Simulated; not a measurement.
# Ba2Cl6NaOs, r2SCAN: a self-consistent calculation at fixed positions

Program: an electronic-structure code (development build), plane waves with its own PAW datasets. The cell is a known structure type with other elements put in, then strained and with its atoms displaced. It was generated, and needn't be a real material.

## Input

Lengths are in Å, energies in eV and positions fractional. Keys for the starting density, mixing and convergence are left out.

```yaml
crystal:
  lattice:
    - [-0.045133, 5.074176, 5.240001]
    - [4.762445, 0.112892, 5.081977]
    - [4.794266, 4.947972, 0.081071]
  atoms:
    - { symbol: Ba, position: [0.248134, 0.250161, 0.251808] }
    - { symbol: Ba, position: [0.752351, 0.744601, 0.754428] }
    - { symbol: Cl, position: [0.771093, 0.215975, 0.234673] }
    - { symbol: Cl, position: [0.226259, 0.77266, 0.234062] }
    - { symbol: Cl, position: [0.227284, 0.775066, 0.775094] }
    - { symbol: Cl, position: [0.777636, 0.225838, 0.776514] }
    - { symbol: Cl, position: [0.23298, 0.224808, 0.773209] }
    - { symbol: Cl, position: [0.766015, 0.776614, 0.221364] }
    - { symbol: Na, position: [0.510601, 0.485298, 0.507479] }
    - { symbol: Os, position: [0.001072, 0.99714, 0.00146] }
kpoints:
  mp_grid: { grid: [3, 3, 3], shift: [0.5, 0.5, 0.5] }
magnetization:
  spin_polarized: false
scf:
  occupations: { method: fermi_dirac }
  lower_state_search: "off"
hamiltonian:
  pseudopotentials: { kind: paw }
  xc: r2scan
basis:
  ecutwfc: 500
```

## Result

- Free energy: -31331.6774 eV per cell, -3133.1677 eV per atom (its zero depends on the PAW datasets)
- Energy extrapolated to zero smearing: -31331.6202 eV per cell
- Valence electrons: 87
- k-points at the start of the run: 14
- Spin: not polarised

Electrons near each atom are the smooth valence density's integral over a sphere (radii in Å: Ba 1.40, Cl 1.28, Na 1.40, Os 1.40). The spheres may overlap, only waves up to 11 Å⁻¹ are summed, and the values aren't ionic charges.

| Atom | Electrons |
|---|---|
| Ba 1 | 7.29 |
| Ba 2 | 7.29 |
| Cl 3 | 6.49 |
| Cl 4 | 6.39 |
| Cl 5 | 6.50 |
| Cl 6 | 6.44 |
| Cl 7 | 6.34 |
| Cl 8 | 6.35 |
| Na 9 | 8.35 |
| Os 10 | 15.70 |

Long-wave Fourier components of the smooth valence density, as its integral over the cell times exp(-iG·r), in electrons:

| h k l | d, Å | Re | Im |
|---|---|---|---|
| 1 0 0 | 5.841 | 10.5 | 0.42 |
| 1 1 1 | 5.771 | 10.4 | 0.15 |
| 0 0 1 | 5.655 | 10.5 | 0.18 |
| 0 1 0 | 5.607 | 10.9 | -0.43 |
| 1 1 0 | 5.116 | 19.5 | 0.46 |
| 1 0 1 | 4.950 | 19.4 | -0.40 |
| 0 1 1 | 4.801 | 19.4 | 0.35 |
| 2 1 1 | 3.645 | 18.8 | -0.39 |
| 1 0 -1 | 3.528 | 18.3 | 0.04 |
| 0 1 -1 | 3.476 | 18.2 | 1.94 |
| 1 2 1 | 3.474 | 18.3 | 0.17 |
| 1 -1 0 | 3.450 | 18.0 | -1.14 |
| 1 1 2 | 3.442 | 18.0 | 0.35 |
| 2 1 0 | 3.112 | 2.05 | 0.32 |

This state isn't known to be the ground state.
